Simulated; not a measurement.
# B4Gd4Co2, a composed functional +U: a self-consistent calculation at fixed positions

Program: an electronic-structure code (development build), plane waves with its own PAW datasets. The cell is a known structure type with other elements put in, at an estimated volume. It was generated, and needn't be a real material.

## Input

Lengths are in Å, energies in eV and positions fractional. Keys for the starting density, mixing and convergence are left out.

```yaml
crystal:
  lattice:
    - [0.0, 3.941662, 0.0]
    - [5.000949, -1.970831, 0.0]
    - [-0.359599, 1.970831, -8.338861]
  atoms:
    - { symbol: B, position: [0.3495, 0.2641, 0.5651] }
    - { symbol: B, position: [0.6505, 0.7359, 0.4349] }
    - { symbol: Gd, position: [0.18848, 0.27187, 0.89491] }
    - { symbol: Gd, position: [0.81152, 0.72813, 0.10509] }
    - { symbol: Gd, position: [0.99928, 0.67198, 0.67342] }
    - { symbol: Gd, position: [0.00072, 0.32802, 0.32658] }
    - { symbol: Co, position: [0.2726, 0.9222, 0.377] }
    - { symbol: Co, position: [0.7274, 0.0778, 0.623] }
    - { symbol: B, position: [0.497, 0.8693, 0.8753] }
    - { symbol: B, position: [0.503, 0.1307, 0.1247] }
kpoints:
  mp_grid: { grid: [5, 4, 2], shift: [0.5, 0.0, 0.5] }
magnetization:
  spin_polarized: false
scf:
  occupations: { method: gaussian, width: 0.1082 }
hamiltonian:
  pseudopotentials: { kind: paw }
  xc: { exchange: r2scan, correlation: pbe }
  hubbard:
    projectors: all-electron-ortho-atomic
    sites:
      - { species: Co, l: d, u_eff: 6.46 }
      - { species: Gd, l: f, u_eff: 3.04 }
basis:
  ecutwfc: 500
```

## Result

- Free energy: -48223.7187 eV per cell, -4822.3719 eV per atom (its zero depends on the PAW datasets)
- Energy extrapolated to zero smearing: -48223.6922 eV per cell
- Valence electrons: 118
- k-points at the start of the run: 20
- Spin: not polarised

Electrons near each atom are the smooth valence density's integral over a sphere (radii in Å: B 1.15, Gd 1.40, Co 1.39). The spheres may overlap, only waves up to 11 Å⁻¹ are summed, and the values aren't ionic charges.

| Atom | Electrons |
|---|---|
| B 1 | 2.58 |
| B 2 | 2.58 |
| Gd 3 | 15.97 |
| Gd 4 | 15.97 |
| Gd 5 | 15.99 |
| Gd 6 | 15.99 |
| Co 7 | 16.76 |
| Co 8 | 16.76 |
| B 9 | 2.53 |
| B 10 | 2.53 |

Eigenvalues of the Hubbard occupation matrices (for one spin):

- Gd 3 4f: 0.00 0.00 0.00 0.91 0.97 0.97 0.98
- Gd 4 4f: 0.00 0.00 0.00 0.91 0.97 0.97 0.98
- Gd 5 4f: 0.00 0.00 0.01 0.90 0.96 0.97 0.98
- Gd 6 4f: 0.00 0.00 0.01 0.90 0.96 0.97 0.98
- Co 7 3d: 0.16 0.88 0.92 0.93 0.95
- Co 8 3d: 0.16 0.88 0.92 0.93 0.95

Long-wave Fourier components of the smooth valence density, as its integral over the cell times exp(-iG·r), in electrons:

| h k l | d, Å | Re | Im |
|---|---|---|---|
| 0 0 1 | 8.339 | -13.7 | 0.00 |
| 0 1 0 | 4.996 | 12.1 | 0.00 |
| 0 1 -1 | 4.370 | -17.1 | 0.00 |
| 0 1 1 | 4.207 | -8.65 | 0.00 |
| 0 0 2 | 4.169 | -5.08 | 0.00 |
| 1 0 0 | 3.593 | 23.8 | 0.00 |
| 1 -1 1 | 3.593 | 23.8 | 0.00 |
| 1 0 1 | 3.569 | -5.90 | 0.00 |
| 1 -1 0 | 3.569 | -5.93 | 0.00 |
| 0 1 -2 | 3.271 | -15.3 | 0.00 |
| 0 1 2 | 3.135 | 25.9 | 0.00 |
| 1 0 -1 | 3.083 | 2.94 | 0.00 |
| 1 -1 2 | 3.083 | 2.91 | 0.00 |
| 1 0 2 | 3.039 | 31.5 | 0.00 |

A later search on this cell and these settings reached a lower state, so the state above isn't the ground state.
